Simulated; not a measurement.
# F6Cs2Cu, r2SCAN: a self-consistent calculation at fixed positions

Program: an electronic-structure code (development build), plane waves with its own PAW datasets. The cell matches entry 1540258 of the Crystallography Open Database, at 1.015 times its volume per atom.

## Input

Lengths are in Å, energies in eV and positions fractional. Keys for the starting density, mixing and convergence are left out.

```yaml
crystal:
  lattice:
    - [-3.15333373, 3.15333373, 4.45645307]
    - [3.15333373, -3.15333373, 4.45645307]
    - [3.15333373, 3.15333373, -4.45645307]
  atoms:
    - { symbol: F, position: [0.199, 0.199, 0.0] }
    - { symbol: F, position: [0.801, 0.801, 0.0] }
    - { symbol: F, position: [0.197, 0.197, 0.394] }
    - { symbol: F, position: [0.197, 0.803, 0.0] }
    - { symbol: F, position: [0.803, 0.803, 0.606] }
    - { symbol: F, position: [0.803, 0.197, 0.0] }
    - { symbol: Cs, position: [0.75, 0.25, 0.5] }
    - { symbol: Cs, position: [0.25, 0.75, 0.5] }
    - { symbol: Cu, position: [0.0, 0.0, 0.0], spin: 1.0 }
kpoints:
  mp_grid: { grid: [4, 4, 4], shift: [0.0, 0.0, 0.0] }
magnetization:
  spin_polarized: true
scf:
  occupations: { method: tetrahedron }
hamiltonian:
  pseudopotentials: { kind: paw }
  xc: r2scan
basis:
  ecutwfc: 500
```

## Result

- Free energy: -22863.8875 eV per cell, -2540.4319 eV per atom (its zero depends on the PAW datasets)
- Valence electrons: 79
- k-points at the start of the run: 13
- Spin: collinear
- Total spin moment of the cell: about 1.0 μB

Electrons near each atom are the smooth valence density's integral over a sphere (radii in Å: F 0.96, Cs 1.40, Cu 1.40). The spheres may overlap, only waves up to 11 Å⁻¹ are summed, and the values aren't ionic charges. The spin moments are the program's own, from other spheres that don't overlap.

| Atom | Electrons | Spin moment, μB |
|---|---|---|
| F 1 | 6.73 | 0.12 |
| F 2 | 6.73 | 0.12 |
| F 3 | 6.71 | 0.03 |
| F 4 | 6.71 | 0.03 |
| F 5 | 6.71 | 0.03 |
| F 6 | 6.71 | 0.03 |
| Cs 7 | 6.68 | 0.00 |
| Cs 8 | 6.68 | 0.00 |
| Cu 9 | 21.39 | 0.59 |

Long-wave Fourier components of the smooth valence density, as its integral over the cell times exp(-iG·r), in electrons:

| h k l | d, Å | Re | Im |
|---|---|---|---|
| 0 1 0 | 5.148 | 29.4 | 0.00 |
| 0 1 -1 | 5.148 | 29.4 | 0.00 |
| 1 0 0 | 5.148 | 29.4 | 0.00 |
| 1 0 -1 | 5.148 | 29.4 | 0.00 |
| 0 0 1 | 4.460 | 21.1 | 0.00 |
| 1 -1 0 | 4.460 | 21.1 | 0.00 |
| 1 1 -1 | 4.457 | 20.8 | 0.00 |
| 1 -1 1 | 3.153 | 14.6 | 0.00 |
| 1 -1 -1 | 3.153 | 14.6 | 0.00 |
| 0 2 -1 | 3.152 | 14.3 | 0.00 |
| 1 1 0 | 3.152 | 14.3 | 0.00 |
| 1 1 -2 | 3.152 | 14.3 | 0.00 |
| 2 0 -1 | 3.152 | 14.3 | 0.00 |
| 1 -2 1 | 2.689 | 11.4 | 0.00 |

This state isn't known to be the ground state.
